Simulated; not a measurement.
# Ag4Sr2, revPBE: a self-consistent calculation at fixed positions

Program: an electronic-structure code (development build), plane waves with its own PAW datasets. The cell is a known structure type with other elements put in, then strained and with its atoms displaced. It was generated, and needn't be a real material.

## Input

Lengths are in Å, energies in eV and positions fractional. Keys for the starting density, mixing and convergence are left out.

```yaml
crystal:
  lattice:
    - [-2.403624, 3.911558, 4.114666]
    - [4.794693, -0.007255, -0.000443]
    - [2.391825, 3.897932, -4.108589]
  atoms:
    - { symbol: Ag, position: [0.901355, 0.31544, 0.222177] }
    - { symbol: Ag, position: [0.265098, 0.301009, 0.617488] }
    - { symbol: Ag, position: [0.117698, 0.679968, 0.756014] }
    - { symbol: Ag, position: [0.713086, 0.654346, 0.39246] }
    - { symbol: Sr, position: [0.304837, 0.063535, 0.176693] }
    - { symbol: Sr, position: [0.69814, 0.948461, 0.825736] }
kpoints:
  mp_grid: { grid: [3, 4, 3], shift: [0.5, 0.5, 0.5] }
magnetization:
  spin_polarized: false
scf:
  occupations: { method: fermi_dirac }
  lower_state_search: "off"
hamiltonian:
  pseudopotentials: { kind: paw }
  xc: revpbe
basis:
  ecutwfc: 420
```

## Result

- Free energy: -37484.6456 eV per cell, -6247.4409 eV per atom (its zero depends on the PAW datasets)
- Energy extrapolated to zero smearing: -37484.6060 eV per cell
- Valence electrons: 96
- k-points at the start of the run: 18
- Spin: not polarised

Electrons near each atom are the smooth valence density's integral over a sphere (radii in Å: Ag 1.40, Sr 1.40). The spheres may overlap, only waves up to 11 Å⁻¹ are summed, and the values aren't ionic charges.

| Atom | Electrons |
|---|---|
| Ag 1 | 18.06 |
| Ag 2 | 18.11 |
| Ag 3 | 18.10 |
| Ag 4 | 18.05 |
| Sr 5 | 8.02 |
| Sr 6 | 8.02 |

Long-wave Fourier components of the smooth valence density, as its integral over the cell times exp(-iG·r), in electrons:

| h k l | d, Å | Re | Im |
|---|---|---|---|
| 1 0 0 | 5.667 | 15.6 | -1.89 |
| 0 0 1 | 5.658 | -15.1 | 0.98 |
| 1 -1 -1 | 4.142 | -21.3 | 3.42 |
| 0 1 0 | 4.142 | -14.2 | -2.52 |
| 1 0 -1 | 4.111 | -23.2 | 0.53 |
| 1 -1 0 | 4.091 | 2.20 | -0.05 |
| 0 1 1 | 4.080 | 0.37 | 0.59 |
| 1 0 1 | 3.905 | 31.8 | 1.22 |
| 2 -1 -1 | 2.902 | -21.9 | -1.22 |
| 0 1 -1 | 2.899 | 21.7 | -2.38 |
| 1 1 0 | 2.897 | -19.0 | -4.17 |
| 1 -1 -2 | 2.895 | 22.1 | -3.69 |
| 2 -1 0 | 2.846 | -28.5 | 3.02 |
| 1 -1 1 | 2.844 | -21.2 | 2.08 |

This state isn't known to be the ground state.
